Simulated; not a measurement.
# Eu6As6, r2SCAN: a self-consistent calculation at fixed positions

Program: an electronic-structure code (development build), plane waves with its own PAW datasets. The cell is disordered. It was generated, and needn't be a real material.

## Input

Lengths are in Å, energies in eV and positions fractional. Keys for the starting density, mixing and convergence are left out.

```yaml
crystal:
  lattice:
    - [6.565487, -0.028384, 0.150563]
    - [0.782168, 7.602231, 0.449769]
    - [0.530612, -0.62221, 7.231486]
  atoms:
    - { symbol: Eu, position: [0.683915, 0.540437, 0.660971] }
    - { symbol: Eu, position: [0.945624, 0.111902, 0.616755] }
    - { symbol: Eu, position: [0.450279, 0.975333, 0.698987] }
    - { symbol: As, position: [0.151466, 0.142341, 0.020944] }
    - { symbol: As, position: [0.166362, 0.908819, 0.274426] }
    - { symbol: Eu, position: [0.062702, 0.728017, 0.912527] }
    - { symbol: Eu, position: [0.697653, 0.974922, 0.237358] }
    - { symbol: Eu, position: [0.471217, 0.580272, 0.18099] }
    - { symbol: As, position: [0.844462, 0.342556, 0.289296] }
    - { symbol: As, position: [0.033099, 0.612334, 0.371334] }
    - { symbol: As, position: [0.657769, 0.257369, 0.950831] }
    - { symbol: As, position: [0.239035, 0.359514, 0.760821] }
kpoints:
  mp_grid: { grid: [3, 3, 3], shift: [0.5, 0.5, 0.5] }
magnetization:
  spin_polarized: false
scf:
  occupations: { method: fermi_dirac }
hamiltonian:
  pseudopotentials: { kind: paw }
  xc: r2scan
basis:
  ecutwfc: 500
```

## Result

- Free energy: -81829.4420 eV per cell, -6819.1202 eV per atom (its zero depends on the PAW datasets)
- Energy extrapolated to zero smearing: -81828.9847 eV per cell
- Valence electrons: 192
- k-points at the start of the run: 14
- Spin: not polarised

Electrons near each atom are the smooth valence density's integral over a sphere (radii in Å: Eu 1.40, As 1.40). The spheres may overlap, only waves up to 11 Å⁻¹ are summed, and the values aren't ionic charges.

| Atom | Electrons |
|---|---|
| Eu 1 | 14.70 |
| Eu 2 | 14.75 |
| Eu 3 | 14.74 |
| As 4 | 13.91 |
| As 5 | 14.13 |
| Eu 6 | 14.70 |
| Eu 7 | 14.72 |
| Eu 8 | 14.70 |
| As 9 | 14.02 |
| As 10 | 13.98 |
| As 11 | 13.99 |
| As 12 | 13.98 |

Long-wave Fourier components of the smooth valence density, as the integral over the cell of the density times exp(-iG·r), in electrons:

| h k l | d, Å | Re | Im |
|---|---|---|---|
| 0 1 0 | 7.615 | 4.12 | -9.71 |
| 0 0 1 | 7.241 | 9.30 | -4.64 |
| 1 0 0 | 6.503 | 17.6 | 2.79 |
| 0 1 -1 | 5.325 | -13.9 | -7.60 |
| 1 1 0 | 5.213 | 18.4 | -9.42 |
| 0 1 1 | 5.173 | 20.6 | -10.0 |
| 1 0 1 | 5.094 | 0.57 | -23.3 |
| 1 -1 0 | 4.714 | -9.72 | -9.03 |
| 1 0 -1 | 4.618 | -17.3 | -2.26 |
| 1 1 1 | 4.355 | 9.23 | -7.97 |
| 1 -1 1 | 4.123 | 12.2 | 5.51 |
| 1 1 -1 | 4.117 | 9.60 | 32.3 |
| 0 2 0 | 3.807 | 14.6 | -11.7 |
| 1 -1 -1 | 3.799 | 2.55 | -20.6 |

This state isn't known to be the ground state. Spin polarisation was switched off, and a magnetic state may lie much lower.
